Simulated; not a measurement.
# I3CsF, PBE: a self-consistent calculation at fixed positions

Program: an electronic-structure code (development build), plane waves with its own PAW datasets. The cell is a known structure type with other elements put in, at an estimated volume. It was generated, and needn't be a real material.

## Input

Lengths are in Å, energies in eV and positions fractional. Keys for the starting density, mixing and convergence are left out.

```yaml
crystal:
  lattice:
    - [4.145471, 2.393385, 3.508142]
    - [-4.145471, 2.393385, 3.508142]
    - [0.0, -4.786779, 3.508142]
  atoms:
    - { symbol: I, position: [0.50693, 0.99874, 0.50693] }
    - { symbol: I, position: [0.50693, 0.50693, 0.99874] }
    - { symbol: I, position: [0.99874, 0.50693, 0.50693] }
    - { symbol: Cs, position: [0.01, 0.01, 0.01] }
    - { symbol: F, position: [0.53943, 0.53943, 0.53943] }
kpoints:
  mp_grid: { grid: [3, 3, 3], shift: [0.5, 0.5, 0.5] }
magnetization:
  spin_polarized: false
scf:
  occupations: { method: fermi_dirac }
  lower_state_search: "off"
hamiltonian:
  pseudopotentials: { kind: paw }
  xc: pbe
basis:
  ecutwfc: 420
```

## Result

- Free energy: -29017.9442 eV per cell, -5803.5888 eV per atom (its zero depends on the PAW datasets)
- Energy extrapolated to zero smearing: -29017.8288 eV per cell
- Valence electrons: 67
- k-points at the start of the run: 6
- Spin: not polarised

Electrons near each atom are the smooth valence density's integral over a sphere (radii in Å: I 1.40, Cs 1.40, F 0.96). The spheres may overlap, only waves up to 11 Å⁻¹ are summed, and the values aren't ionic charges.

| Atom | Electrons |
|---|---|
| I 1 | 14.90 |
| I 2 | 14.90 |
| I 3 | 14.90 |
| Cs 4 | 6.67 |
| F 5 | 6.50 |

Long-wave Fourier components of the smooth valence density, as its integral over the cell times exp(-iG·r), in electrons:

| h k l | d, Å | Re | Im |
|---|---|---|---|
| 1 0 0 | 5.931 | -14.5 | 2.59 |
| 0 0 1 | 5.931 | -14.5 | 2.59 |
| 0 1 0 | 5.931 | -14.5 | 2.59 |
| 1 0 1 | 4.244 | -2.48 | -3.75 |
| 0 1 1 | 4.244 | -2.48 | -3.75 |
| 1 1 0 | 4.244 | -2.48 | -3.75 |
| 1 -1 0 | 4.146 | -1.67 | 0.00 |
| 0 1 -1 | 4.146 | -1.67 | 0.00 |
| 1 0 -1 | 4.146 | -1.67 | 0.00 |
| 1 1 1 | 3.508 | 33.5 | 0.50 |
| 1 -1 1 | 3.398 | 31.4 | 0.29 |
| 1 -1 -1 | 3.398 | 31.4 | -0.29 |
| 1 1 -1 | 3.398 | 31.4 | 0.29 |
| 2 0 0 | 2.966 | 37.4 | -4.49 |

This state isn't known to be the ground state.
